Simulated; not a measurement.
# Y2C2I2, PBE: a self-consistent calculation at fixed positions

Program: an electronic-structure code (development build), plane waves with its own PAW datasets. The cell is strained, with displaced atoms. It was generated, and needn't be a real material.

## Input

Lengths are in Å, energies in eV and positions fractional. Keys for the starting density, mixing and convergence are left out.

```yaml
crystal:
  lattice:
    - [-0.039924, 3.87065, -0.091712]
    - [3.584796, -1.972367, 0.08076]
    - [0.436767, 0.241077, -10.038882]
  atoms:
    - { symbol: "Y", position: [0.153154, 0.304005, 0.867446] }
    - { symbol: "Y", position: [0.84712, 0.706233, 0.13009] }
    - { symbol: C, position: [0.440098, 0.843134, 0.966295] }
    - { symbol: C, position: [0.562149, 0.139213, 0.029227] }
    - { symbol: I, position: [0.187271, 0.36548, 0.341241] }
    - { symbol: I, position: [0.799039, 0.657251, 0.66684] }
kpoints:
  mp_grid: { grid: [5, 5, 2], shift: [0.0, 0.0, 0.5] }
magnetization:
  spin_polarized: false
scf:
  occupations: { method: fermi_dirac }
  lower_state_search: "off"
hamiltonian:
  pseudopotentials: { kind: paw }
  xc: pbe
basis:
  ecutwfc: 420
```

## Result

- Free energy: -23229.7787 eV per cell, -3871.6298 eV per atom (its zero depends on the PAW datasets)
- Energy extrapolated to zero smearing: -23229.7617 eV per cell
- Valence electrons: 64
- k-points at the start of the run: 25
- Spin: not polarised

Electrons near each atom are the smooth valence density's integral over a sphere (radii in Å: Y 1.40, C 1.06, I 1.40). The spheres may overlap, only waves up to 11 Å⁻¹ are summed, and the values aren't ionic charges.

| Atom | Electrons |
|---|---|
| Y 1 | 9.08 |
| Y 2 | 8.99 |
| C 3 | 4.45 |
| C 4 | 4.42 |
| I 5 | 15.16 |
| I 6 | 15.19 |

Long-wave Fourier components of the smooth valence density, as its integral over the cell times exp(-iG·r), in electrons:

| h k l | d, Å | Re | Im |
|---|---|---|---|
| 0 0 1 | 10.034 | 4.42 | 0.64 |
| 0 0 2 | 5.017 | -7.69 | 0.82 |
| 0 1 0 | 3.562 | -14.7 | 1.30 |
| 1 -1 0 | 3.431 | 14.8 | 1.91 |
| 0 1 1 | 3.394 | -0.13 | 0.77 |
| 1 0 0 | 3.367 | 9.44 | 0.35 |
| 0 0 3 | 3.345 | 17.2 | -1.71 |
| 0 1 -1 | 3.321 | 15.1 | -0.42 |
| 1 -1 1 | 3.272 | 2.70 | 1.06 |
| 1 0 1 | 3.249 | -14.2 | -0.33 |
| 1 -1 -1 | 3.221 | -13.7 | -2.44 |
| 1 0 -1 | 3.137 | 5.76 | 1.01 |
| 0 1 2 | 2.953 | 30.4 | -2.47 |
| 1 0 2 | 2.874 | 17.7 | -0.05 |

This state isn't known to be the ground state.
